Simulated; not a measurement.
# Dy2, a composed functional: a self-consistent calculation at fixed positions

Program: an electronic-structure code (development build), plane waves with its own PAW datasets. The cell is a known structure type with other elements put in, at an estimated volume. It was generated, and needn't be a real material.

## Input

Lengths are in Å, energies in eV and positions fractional. Keys for the starting density, mixing and convergence are left out.

```yaml
crystal:
  lattice:
    - [3.579008, 0.0, 0.0]
    - [-1.789504, 3.099514, 0.0]
    - [0.0, 0.0, 5.691962]
  atoms:
    - { symbol: Dy, position: [0.33333, 0.66667, 0.25] }
    - { symbol: Dy, position: [0.66666, 0.33333, 0.75] }
kpoints:
  mp_grid: { grid: [6, 6, 3], shift: [0.0, 0.0, 0.0] }
magnetization:
  spin_polarized: false
scf:
  occupations: { method: fermi_dirac }
  lower_state_search: standard
hamiltonian:
  pseudopotentials: { kind: paw }
  xc: { exchange: r2scan, correlation: pbe }
basis:
  ecutwfc: 500
```

## Result

- Free energy: -21223.4380 eV per cell, -10611.7190 eV per atom (its zero depends on the PAW datasets)
- Energy extrapolated to zero smearing: -21223.1459 eV per cell
- Valence electrons: 40
- k-points at the start of the run: 56 (the crystal's symmetry wasn't imposed)
- Spin: not polarised

Electrons near each atom are the smooth valence density's integral over a sphere (radii in Å: Dy 1.40). The spheres may overlap, only waves up to 11 Å⁻¹ are summed, and the values aren't ionic charges.

| Atom | Electrons |
|---|---|
| Dy 1 | 17.82 |
| Dy 2 | 17.82 |

Long-wave Fourier components of the smooth valence density, as its integral over the cell times exp(-iG·r), in electrons:

| h k l | d, Å | Re | Im |
|---|---|---|---|
| 0 1 0 | 3.099 | -12.8 | 0.00 |
| 1 0 0 | 3.099 | -12.8 | 0.00 |
| 1 -1 0 | 3.099 | -12.8 | 0.00 |
| 0 0 2 | 2.846 | -24.1 | 0.00 |
| 0 1 1 | 2.722 | 20.3 | 0.00 |
| 0 1 -1 | 2.722 | -20.3 | 0.00 |
| 1 0 1 | 2.722 | -20.3 | 0.00 |
| 1 0 -1 | 2.722 | 20.3 | 0.00 |
| 1 -1 1 | 2.722 | 20.3 | 0.00 |
| 1 -1 -1 | 2.722 | -20.3 | 0.00 |
| 0 1 2 | 2.096 | 9.27 | 0.00 |
| 0 1 -2 | 2.096 | 9.27 | 0.00 |
| 1 0 2 | 2.096 | 9.26 | 0.00 |
| 1 0 -2 | 2.096 | 9.27 | 0.00 |

This state isn't known to be the ground state.
